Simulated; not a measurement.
# LaHgGe3, PBE0 with spin-orbit coupling: a self-consistent calculation at fixed positions

Program: an electronic-structure code (development build), plane waves with its own PAW datasets. The cell is a known structure type with other elements put in, then strained and with its atoms displaced. It was generated, and needn't be a real material.

## Input

Lengths are in Å, energies in eV and positions fractional. Keys for the starting density, mixing and convergence are left out.

```yaml
crystal:
  lattice:
    - [-0.033174, 4.507607, -0.004928]
    - [4.577166, -0.033174, -0.009687]
    - [2.28306, 2.242845, -5.286325]
  atoms:
    - { symbol: La, position: [0.935473, 0.917291, 0.068774] }
    - { symbol: Hg, position: [0.676582, 0.704931, 0.621202] }
    - { symbol: Ge, position: [0.408139, 0.465647, 0.114471] }
    - { symbol: Ge, position: [0.779513, 0.283254, 0.450156] }
    - { symbol: Ge, position: [0.313333, 0.797191, 0.497144] }
kpoints:
  mp_grid: { grid: [3, 3, 2], shift: [0, 0, 0] }
magnetization:
  noncollinear: true
  spin_orbit: true
scf:
  occupations: { method: cold, width: 0.0311 }
hamiltonian:
  pseudopotentials: { kind: paw_fr }
  xc: pbe0
basis:
  ecutwfc: 420
```

## Result

The hybrid ran on the mesh above. Its free energy and density were then corrected to a 4×4×4 mesh, by adding the change that a PBE run showed between the two meshes.

- Free energy: -32963.2090 eV per cell, -6592.6418 eV per atom (its zero depends on the PAW datasets)
- Valence electrons: 73
- k-points at the start of the run: 10
- Spin: spinor wavefunctions, with every site's spin moment under 0.01 μB

Electrons near each atom are the smooth valence density's integral over a sphere (radii in Å: La 1.40, Hg 1.40, Ge 1.40). The spheres may overlap, only waves up to 11 Å⁻¹ are summed, and the values aren't ionic charges.

| Atom | Electrons |
|---|---|
| La 1 | 8.23 |
| Hg 2 | 19.39 |
| Ge 3 | 12.94 |
| Ge 4 | 13.10 |
| Ge 5 | 13.65 |

Long-wave Fourier components of the smooth valence density, as its integral over the cell times exp(-iG·r), in electrons:

| h k l | d, Å | Re | Im |
|---|---|---|---|
| 0 0 1 | 5.279 | -19.9 | -3.62 |
| 0 1 1 | 4.206 | -15.1 | -7.30 |
| 0 1 0 | 4.193 | -9.10 | 15.3 |
| 1 0 1 | 4.149 | -4.00 | -13.9 |
| 1 0 0 | 4.142 | -13.0 | 10.7 |
| 1 -1 0 | 3.235 | 6.72 | 6.18 |
| 1 1 1 | 3.188 | 9.05 | 9.73 |
| 0 1 2 | 2.796 | 17.3 | 11.8 |
| 0 1 -1 | 2.784 | 8.22 | -11.3 |
| 1 0 2 | 2.777 | -0.03 | 10.8 |
| 1 0 -1 | 2.771 | 9.92 | -10.0 |
| 1 -1 -1 | 2.760 | 18.6 | -3.93 |
| 1 -1 1 | 2.757 | 19.6 | 3.64 |
| 1 1 2 | 2.735 | 18.5 | -0.77 |

This state isn't known to be the ground state.
